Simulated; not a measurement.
# Hf2Ge4, PBE: a self-consistent calculation at fixed positions

Program: an electronic-structure code (development build), plane waves with its own PAW datasets. The cell is strained, with displaced atoms. It was generated, and needn't be a real material.

## Input

Lengths are in Å, energies in eV and positions fractional. Keys for the starting density, mixing and convergence are left out.

```yaml
crystal:
  lattice:
    - [3.683045, 0.094387, -0.048068]
    - [1.655935, -7.661525, -0.08452]
    - [0.047619, -0.030475, -3.812364]
  atoms:
    - { symbol: Hf, position: [0.141512, 0.777924, 0.723346] }
    - { symbol: Hf, position: [0.934806, 0.230339, 0.23324] }
    - { symbol: Ge, position: [0.720641, 0.469438, 0.7225] }
    - { symbol: Ge, position: [0.320576, 0.46491, 0.197589] }
    - { symbol: Ge, position: [0.46686, 0.09435, 0.812454] }
    - { symbol: Ge, position: [0.596987, 0.908919, 0.246262] }
kpoints:
  mp_grid: { grid: [5, 3, 5], shift: [0.0, 0.5, 0.5] }
magnetization:
  spin_polarized: false
scf:
  occupations: { method: gaussian, width: 0.0499 }
  lower_state_search: "off"
hamiltonian:
  pseudopotentials: { kind: paw }
  xc: pbe
basis:
  ecutwfc: 420
```

## Result

- Free energy: -48623.1245 eV per cell, -8103.8541 eV per atom (its zero depends on the PAW datasets)
- Energy extrapolated to zero smearing: -48623.1225 eV per cell
- Valence electrons: 108
- k-points at the start of the run: 38
- Spin: not polarised

Electrons near each atom are the smooth valence density's integral over a sphere (radii in Å: Hf 1.40, Ge 1.40). The spheres may overlap, only waves up to 11 Å⁻¹ are summed, and the values aren't ionic charges.

| Atom | Electrons |
|---|---|
| Hf 1 | 23.89 |
| Hf 2 | 24.31 |
| Ge 3 | 13.29 |
| Ge 4 | 13.38 |
| Ge 5 | 13.45 |
| Ge 6 | 13.40 |

Long-wave Fourier components of the smooth valence density, as its integral over the cell times exp(-iG·r), in electrons:

| h k l | d, Å | Re | Im |
|---|---|---|---|
| 0 1 0 | 7.701 | 3.39 | -5.78 |
| 0 2 0 | 3.850 | -9.49 | 10.6 |
| 0 0 1 | 3.811 | 4.89 | -0.69 |
| 1 0 0 | 3.619 | 4.29 | -2.52 |
| 1 1 0 | 3.538 | 12.3 | -2.48 |
| 0 1 1 | 3.439 | -24.4 | -7.86 |
| 0 1 -1 | 3.393 | 27.5 | -7.29 |
| 1 -1 0 | 3.064 | -21.1 | 3.59 |
| 1 2 0 | 2.922 | -37.7 | 7.26 |
| 0 2 1 | 2.732 | 10.7 | -3.21 |
| 0 2 -1 | 2.686 | -3.62 | -4.33 |
| 1 0 1 | 2.653 | 4.28 | -5.45 |
| 1 1 1 | 2.631 | -12.1 | 11.1 |
| 1 0 -1 | 2.596 | -13.3 | 1.33 |

This state isn't known to be the ground state.
